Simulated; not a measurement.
# S2Ta, PBE with spin-orbit coupling: a self-consistent calculation at fixed positions

Program: an electronic-structure code (development build), plane waves with its own PAW datasets. The cell is strained, with displaced atoms. It was generated, and needn't be a real material.

## Input

Lengths are in Å, energies in eV and positions fractional. Keys for the starting density, mixing and convergence are left out.

```yaml
crystal:
  lattice:
    - [0.818024, -3.190425, -0.002024]
    - [0.823179, -1.479639, -2.802169]
    - [6.355903, 0.086558, 0.040824]
  atoms:
    - { symbol: S, position: [0.727656, 0.780467, 0.724382] }
    - { symbol: S, position: [0.280059, 0.177348, 0.263722] }
    - { symbol: Ta, position: [0.984191, 0.956261, 0.018086] }
kpoints:
  mp_grid: { grid: [6, 6, 3], shift: [0.5, 0.0, 0.0] }
magnetization:
  noncollinear: true
  spin_orbit: true
scf:
  occupations: { method: fermi_dirac }
hamiltonian:
  pseudopotentials: { kind: paw_fr }
  xc: pbe
basis:
  ecutwfc: 420
```

## Result

- Free energy: -11761.5406 eV per cell, -3920.5135 eV per atom (its zero depends on the PAW datasets)
- Energy extrapolated to zero smearing: -11761.5163 eV per cell
- Valence electrons: 25
- k-points at the start of the run: 54
- Spin: spinor wavefunctions, with every site's spin moment under 0.01 μB

Electrons near each atom are the smooth valence density's integral over a sphere (radii in Å: S 1.32, Ta 1.40). The spheres may overlap, only waves up to 11 Å⁻¹ are summed, and the values aren't ionic charges.

| Atom | Electrons |
|---|---|
| S 1 | 5.29 |
| S 2 | 5.56 |
| Ta 3 | 11.29 |

Long-wave Fourier components of the smooth valence density, as its integral over the cell times exp(-iG·r), in electrons:

| h k l | d, Å | Re | Im |
|---|---|---|---|
| 0 0 1 | 6.113 | 9.42 | -1.24 |
| 0 0 2 | 3.057 | 1.18 | -1.91 |
| 1 0 0 | 2.824 | 5.26 | 0.61 |
| 0 1 0 | 2.804 | 7.24 | 1.82 |
| 1 1 1 | 2.799 | 5.60 | 1.55 |
| 1 1 0 | 2.736 | 1.08 | 1.67 |
| 1 0 1 | 2.709 | 1.59 | -0.12 |
| 0 1 1 | 2.701 | 1.53 | 0.20 |
| 1 0 -1 | 2.440 | 8.07 | 0.84 |
| 0 1 -1 | 2.419 | 7.48 | 2.15 |
| 1 1 2 | 2.390 | 7.74 | 1.25 |
| 1 1 -1 | 2.275 | 4.53 | 2.10 |
| 0 1 2 | 2.234 | 3.92 | 0.17 |
| 1 0 2 | 2.232 | 5.14 | -0.46 |

This state isn't known to be the ground state.
